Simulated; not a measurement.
# LuMg2Co3, a composed functional: a self-consistent calculation at fixed positions

Program: an electronic-structure code (development build), plane waves with its own PAW datasets. The cell is a known structure type with other elements put in, at an estimated volume. It was generated, and needn't be a real material.

## Input

Lengths are in Å, energies in eV and positions fractional. Keys for the starting density, mixing and convergence are left out.

```yaml
crystal:
  lattice:
    - [5.402154, 0.0, 0.0]
    - [-2.701077, 4.678403, 0.0]
    - [0.0, 0.0, 3.306218]
  atoms:
    - { symbol: Lu, position: [0.0, 0.0, 0.0], spin: 0.0 }
    - { symbol: Mg, position: [0.3333, 0.6667, 0.0], spin: 0.0 }
    - { symbol: Mg, position: [0.6666, 0.3333, 0.0], spin: 0.0 }
    - { symbol: Co, position: [0.5, 0.0, 0.5], spin: 3.0 }
    - { symbol: Co, position: [0.5, 0.5, 0.5], spin: 3.0 }
    - { symbol: Co, position: [0.0, 0.5, 0.5], spin: 3.0 }
kpoints:
  mp_grid: { grid: [4, 4, 5], shift: [0, 0, 0] }
magnetization:
  spin_polarized: true
scf:
  occupations: { method: fermi_dirac, width: 0.0251 }
hamiltonian:
  pseudopotentials: { kind: paw }
  xc:
    exchange: pbe
    correlation: pbe
    exx: [{ coeff: 0.254, omega: 0.498 }, { coeff: 0.093 }]
basis:
  ecutwfc: 420
```

## Result

- Free energy: -33948.9696 eV per cell, -5658.1616 eV per atom (its zero depends on the PAW datasets)
- Energy extrapolated to zero smearing: -33948.9689 eV per cell
- Valence electrons: 96
- k-points at the start of the run: 21
- Spin: collinear
- Total spin moment of the cell: about 3.1 μB

Electrons near each atom are the smooth valence density's integral over a sphere (radii in Å: Lu 1.40, Mg 1.40, Co 1.39). The spheres may overlap, only waves up to 11 Å⁻¹ are summed, and the values aren't ionic charges. The spin moments are the program's own, from other spheres that don't overlap.

| Atom | Electrons | Spin moment, μB |
|---|---|---|
| Lu 1 | 22.87 | -0.32 |
| Mg 2 | 10.06 | -0.08 |
| Mg 3 | 10.06 | -0.08 |
| Co 4 | 16.89 | 1.56 |
| Co 5 | 16.89 | 1.57 |
| Co 6 | 16.89 | 1.57 |

Long-wave Fourier components of the smooth valence density, as its integral over the cell times exp(-iG·r), in electrons:

| h k l | d, Å | Re | Im |
|---|---|---|---|
| 0 1 0 | 4.678 | -2.50 | 0.00 |
| 1 0 0 | 4.678 | -2.51 | 0.00 |
| 1 -1 0 | 4.678 | -2.51 | 0.00 |
| 0 0 1 | 3.306 | -6.75 | 0.00 |
| 1 1 0 | 2.701 | 17.8 | 0.00 |
| 1 -2 0 | 2.701 | 17.8 | 0.00 |
| 2 -1 0 | 2.701 | 17.8 | 0.01 |
| 0 1 1 | 2.700 | 21.2 | 0.00 |
| 0 1 -1 | 2.700 | 21.2 | 0.00 |
| 1 0 1 | 2.700 | 21.2 | 0.00 |
| 1 0 -1 | 2.700 | 21.2 | 0.00 |
| 1 -1 1 | 2.700 | 21.2 | 0.00 |
| 1 -1 -1 | 2.700 | 21.2 | 0.00 |
| 0 2 0 | 2.339 | 40.6 | 0.00 |

This state isn't known to be the ground state.
